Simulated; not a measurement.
# Na2Sb2O6, a composed functional: a self-consistent calculation at fixed positions

Program: an electronic-structure code (development build), plane waves with its own PAW datasets. The cell matches entry 9005220 of the Crystallography Open Database, at 0.978 times its volume per atom.

## Input

Lengths are in Å, energies in eV and positions fractional. Keys for the starting density, mixing and convergence are left out.

```yaml
crystal:
  lattice:
    - [2.63105143, 1.51904134, 5.27170191]
    - [-2.63105143, 1.51904134, 5.27170191]
    - [0.0, -3.03807275, 5.27170191]
  atoms:
    - { symbol: Na, position: [0.6391, 0.6391, 0.6391] }
    - { symbol: Na, position: [0.3609, 0.3609, 0.3609] }
    - { symbol: Sb, position: [0.83904, 0.83904, 0.83904] }
    - { symbol: Sb, position: [0.16096, 0.16096, 0.16096] }
    - { symbol: O, position: [0.8099, 0.0413, 0.4402] }
    - { symbol: O, position: [0.4402, 0.8099, 0.0413] }
    - { symbol: O, position: [0.0413, 0.4402, 0.8099] }
    - { symbol: O, position: [0.1901, 0.9587, 0.5598] }
    - { symbol: O, position: [0.5598, 0.1901, 0.9587] }
    - { symbol: O, position: [0.9587, 0.5598, 0.1901] }
kpoints:
  mp_grid: { grid: [4, 4, 4], shift: [0.5, 0.5, 0.5] }
magnetization:
  spin_polarized: false
scf:
  occupations: { method: methfessel_paxton, width: 0.0164 }
  lower_state_search: "off"
hamiltonian:
  pseudopotentials: { kind: paw }
  xc:
    exchange: { pbe: { weight: 1.0, kappa: 0.785, mu: 0.1406 } }
    correlation: pbesol
basis:
  ecutwfc: 420
```

## Result

- Free energy: -19178.6225 eV per cell, -1917.8623 eV per atom (its zero depends on the PAW datasets)
- Energy extrapolated to zero smearing: -19178.6225 eV per cell
- Valence electrons: 84
- k-points at the start of the run: 12
- Spin: not polarised

Electrons near each atom are the smooth valence density's integral over a sphere (radii in Å: Na 1.40, Sb 1.40, O 0.95). The spheres may overlap, only waves up to 11 Å⁻¹ are summed, and the values aren't ionic charges.

| Atom | Electrons |
|---|---|
| Na 1 | 8.42 |
| Na 2 | 8.42 |
| Sb 3 | 14.14 |
| Sb 4 | 14.14 |
| O 5 | 5.77 |
| O 6 | 5.77 |
| O 7 | 5.77 |
| O 8 | 5.77 |
| O 9 | 5.77 |
| O 10 | 5.77 |

Long-wave Fourier components of the smooth valence density, as its integral over the cell times exp(-iG·r), in electrons:

| h k l | d, Å | Re | Im |
|---|---|---|---|
| 1 1 1 | 5.272 | -18.7 | 0.00 |
| 0 0 1 | 4.379 | 6.28 | 0.00 |
| 0 1 0 | 4.379 | 6.28 | 0.00 |
| 1 0 0 | 4.379 | 6.28 | 0.00 |
| 1 1 0 | 3.948 | -15.8 | 0.00 |
| 0 1 1 | 3.948 | -15.8 | 0.00 |
| 1 0 1 | 3.948 | -15.8 | 0.00 |
| 1 1 2 | 2.986 | -21.5 | 0.00 |
| 1 2 1 | 2.986 | -21.5 | 0.00 |
| 2 1 1 | 2.986 | -21.5 | 0.00 |
| 2 2 2 | 2.636 | 0.46 | 0.00 |
| 1 -1 0 | 2.631 | 16.9 | 0.00 |
| 0 1 -1 | 2.631 | 16.9 | 0.00 |
| 1 0 -1 | 2.631 | 16.9 | 0.00 |

This state isn't known to be the ground state.
